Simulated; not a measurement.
# HoH2, a composed functional: a self-consistent calculation at fixed positions

Program: an electronic-structure code (development build), plane waves with its own PAW datasets. The cell is strained, with displaced atoms. It was generated, and needn't be a real material.

## Input

Lengths are in Å, energies in eV and positions fractional. Keys for the starting density, mixing and convergence are left out.

```yaml
crystal:
  lattice:
    - [0.008525, 2.511908, 2.490441]
    - [2.507308, 0.020205, 2.478761]
    - [2.513165, 2.506085, 0.014348]
  atoms:
    - { symbol: Ho, position: [0.002509, 0.995737, 0.972244] }
    - { symbol: H, position: [0.266539, 0.234521, 0.232495] }
    - { symbol: H, position: [0.801053, 0.676735, 0.78057] }
kpoints:
  mp_grid: { grid: [6, 6, 6], shift: [0.0, 0.5, 0.5] }
magnetization:
  spin_polarized: false
scf:
  occupations: { method: gaussian, width: 0.0165 }
  lower_state_search: "off"
hamiltonian:
  pseudopotentials: { kind: paw }
  xc: { exchange: pbe, correlation: pbe }
basis:
  ecutwfc: 420
```

## Result

- Free energy: -11349.7763 eV per cell, -3783.2588 eV per atom (its zero depends on the PAW datasets)
- Energy extrapolated to zero smearing: -11349.7726 eV per cell
- Valence electrons: 23
- k-points at the start of the run: 108
- Spin: not polarised

Electrons near each atom are the smooth valence density's integral over a sphere (radii in Å: Ho 1.40, H 0.66). The spheres may overlap, only waves up to 11 Å⁻¹ are summed, and the values aren't ionic charges.

| Atom | Electrons |
|---|---|
| Ho 1 | 19.13 |
| H 2 | 0.73 |
| H 3 | 0.73 |

Long-wave Fourier components of the smooth valence density, as the integral over the cell of the density times exp(-iG·r), in electrons:

| h k l | d, Å | Re | Im |
|---|---|---|---|
| 1 1 1 | 2.896 | 12.9 | 2.43 |
| 1 0 0 | 2.883 | 13.4 | -0.25 |
| 0 0 1 | 2.874 | 13.2 | 2.27 |
| 0 1 0 | 2.865 | 12.9 | 0.29 |
| 0 1 1 | 2.506 | 10.3 | 2.05 |
| 1 0 1 | 2.499 | 10.4 | 2.21 |
| 1 1 0 | 2.477 | 10.4 | 0.04 |
| 1 1 2 | 1.774 | 8.31 | 2.81 |
| 2 1 1 | 1.768 | 8.66 | 1.20 |
| 1 -1 0 | 1.764 | 8.63 | -0.70 |
| 1 2 1 | 1.763 | 8.53 | 1.91 |
| 1 0 -1 | 1.761 | 8.59 | -1.64 |
| 0 1 -1 | 1.750 | 8.49 | -0.92 |
| 1 2 2 | 1.513 | 5.68 | 2.31 |

This state isn't known to be the ground state. Spin polarisation was switched off, and a magnetic state may lie much lower.
